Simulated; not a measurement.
# Li3C, revPBE: a self-consistent calculation at fixed positions

Program: an electronic-structure code (development build), plane waves with its own PAW datasets. The cell is a known structure type with other elements put in, at an estimated volume. It was generated, and needn't be a real material.

## Input

Lengths are in Å, energies in eV and positions fractional. Keys for the starting density, mixing and convergence are left out.

```yaml
crystal:
  lattice:
    - [1.84472, 3.195153, 0.0]
    - [-1.84473, 3.195153, 0.0]
    - [0.0, 0.0, 3.89383]
  atoms:
    - { symbol: Li, position: [0.0, 0.0, 0.5] }
    - { symbol: Li, position: [0.3333, 0.3334, 0.0] }
    - { symbol: Li, position: [0.6666, 0.6667, 0.0] }
    - { symbol: C, position: [0.0, 0.0, 0.0] }
kpoints:
  mp_grid: { grid: [6, 6, 5], shift: [0.0, 0.0, 0.5] }
magnetization:
  spin_polarized: false
scf:
  occupations: { method: fermi_dirac }
  lower_state_search: "off"
hamiltonian:
  pseudopotentials: { kind: paw }
  xc: revpbe
basis:
  ecutwfc: 420
```

## Result

- Free energy: -865.4313 eV per cell, -216.3578 eV per atom (its zero depends on the PAW datasets)
- Energy extrapolated to zero smearing: -865.3841 eV per cell
- Valence electrons: 13
- k-points at the start of the run: 39
- Spin: not polarised

Electrons near each atom are the smooth valence density's integral over a sphere (radii in Å: Li 1.40, C 1.06). The spheres may overlap, only waves up to 11 Å⁻¹ are summed, and the values aren't ionic charges.

| Atom | Electrons |
|---|---|
| Li 1 | 3.29 |
| Li 2 | 3.33 |
| Li 3 | 3.33 |
| C 4 | 3.58 |

Long-wave Fourier components of the smooth valence density, as its integral over the cell times exp(-iG·r), in electrons:

| h k l | d, Å | Re | Im |
|---|---|---|---|
| 0 0 1 | 3.894 | 5.35 | 0.00 |
| 1 0 0 | 3.195 | 2.65 | 0.00 |
| 0 1 0 | 3.195 | 2.65 | 0.00 |
| 1 1 0 | 3.195 | 2.65 | 0.00 |
| 1 0 1 | 2.470 | -1.57 | 0.00 |
| 1 0 -1 | 2.470 | -1.57 | 0.00 |
| 0 1 1 | 2.470 | -1.57 | 0.00 |
| 0 1 -1 | 2.470 | -1.57 | 0.00 |
| 1 1 1 | 2.470 | -1.57 | 0.00 |
| 1 1 -1 | 2.470 | -1.57 | 0.00 |
| 0 0 2 | 1.947 | 5.43 | 0.00 |
| 1 -1 0 | 1.845 | 5.11 | 0.00 |
| 1 2 0 | 1.845 | 5.11 | 0.00 |
| 2 1 0 | 1.845 | 5.11 | 0.00 |

This state isn't known to be the ground state.
